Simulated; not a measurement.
# Na2Ge3Al2, PBE: a self-consistent calculation at fixed positions

Program: an electronic-structure code (development build), plane waves with its own PAW datasets. The cell is a crystal's, with a point defect. It was generated, and needn't be a real material.

## Input

Lengths are in Å, energies in eV and positions fractional. Keys for the starting density, mixing and convergence are left out.

```yaml
crystal:
  lattice:
    - [4.590917, -0.0132, -0.055087]
    - [-0.0132, 4.440853, -0.065559]
    - [-0.098255, -0.116933, 7.912261]
  atoms:
    - { symbol: Na, position: [0.243281, 0.250314, 0.609211] }
    - { symbol: Na, position: [0.763122, 0.738793, 0.393478] }
    - { symbol: Ge, position: [0.245249, 0.244447, 0.216464] }
    - { symbol: Ge, position: [0.74946, 0.785907, 0.793379] }
    - { symbol: Al, position: [0.738164, 0.223573, 0.014917] }
    - { symbol: Al, position: [0.242033, 0.739868, 0.995837] }
    - { symbol: Ge, position: [0.737293, 0.254895, 0.282174] }
kpoints:
  mp_grid: { grid: [4, 4, 3], shift: [0.0, 0.5, 0.5] }
magnetization:
  spin_polarized: false
scf:
  occupations: { method: fermi_dirac }
  lower_state_search: "off"
hamiltonian:
  pseudopotentials: { kind: paw }
  xc: pbe
basis:
  ecutwfc: 420
```

## Result

- Free energy: -16929.9769 eV per cell, -2418.5681 eV per atom (its zero depends on the PAW datasets)
- Energy extrapolated to zero smearing: -16929.9269 eV per cell
- Valence electrons: 66
- k-points at the start of the run: 24
- Spin: not polarised

Electrons near each atom are the smooth valence density's integral over a sphere (radii in Å: Na 1.40, Ge 1.40, Al 1.40). The spheres may overlap, only waves up to 11 Å⁻¹ are summed, and the values aren't ionic charges.

| Atom | Electrons |
|---|---|
| Na 1 | 8.16 |
| Na 2 | 8.56 |
| Ge 3 | 13.09 |
| Ge 4 | 12.77 |
| Al 5 | 2.29 |
| Al 6 | 1.79 |
| Ge 7 | 13.49 |

Long-wave Fourier components of the smooth valence density, as its integral over the cell times exp(-iG·r), in electrons:

| h k l | d, Å | Re | Im |
|---|---|---|---|
| 0 0 1 | 7.908 | -4.71 | -13.1 |
| 1 0 0 | 4.590 | 0.28 | 11.9 |
| 0 1 0 | 4.439 | 2.25 | -11.9 |
| 1 0 -1 | 4.013 | 0.85 | -2.02 |
| 0 0 2 | 3.954 | -24.6 | 5.45 |
| 1 0 1 | 3.928 | -1.81 | -1.34 |
| 0 1 -1 | 3.921 | 24.5 | 0.17 |
| 0 1 1 | 3.823 | -21.5 | 5.39 |
| 1 -1 0 | 3.201 | 22.0 | 0.46 |
| 1 1 0 | 3.181 | -22.0 | 2.07 |
| 1 0 -2 | 3.033 | 26.3 | -7.99 |
| 0 1 -2 | 2.997 | 16.2 | 9.45 |
| 1 1 -1 | 2.991 | 6.71 | 9.95 |
| 1 -1 1 | 2.972 | -8.68 | 10.6 |

This state isn't known to be the ground state.
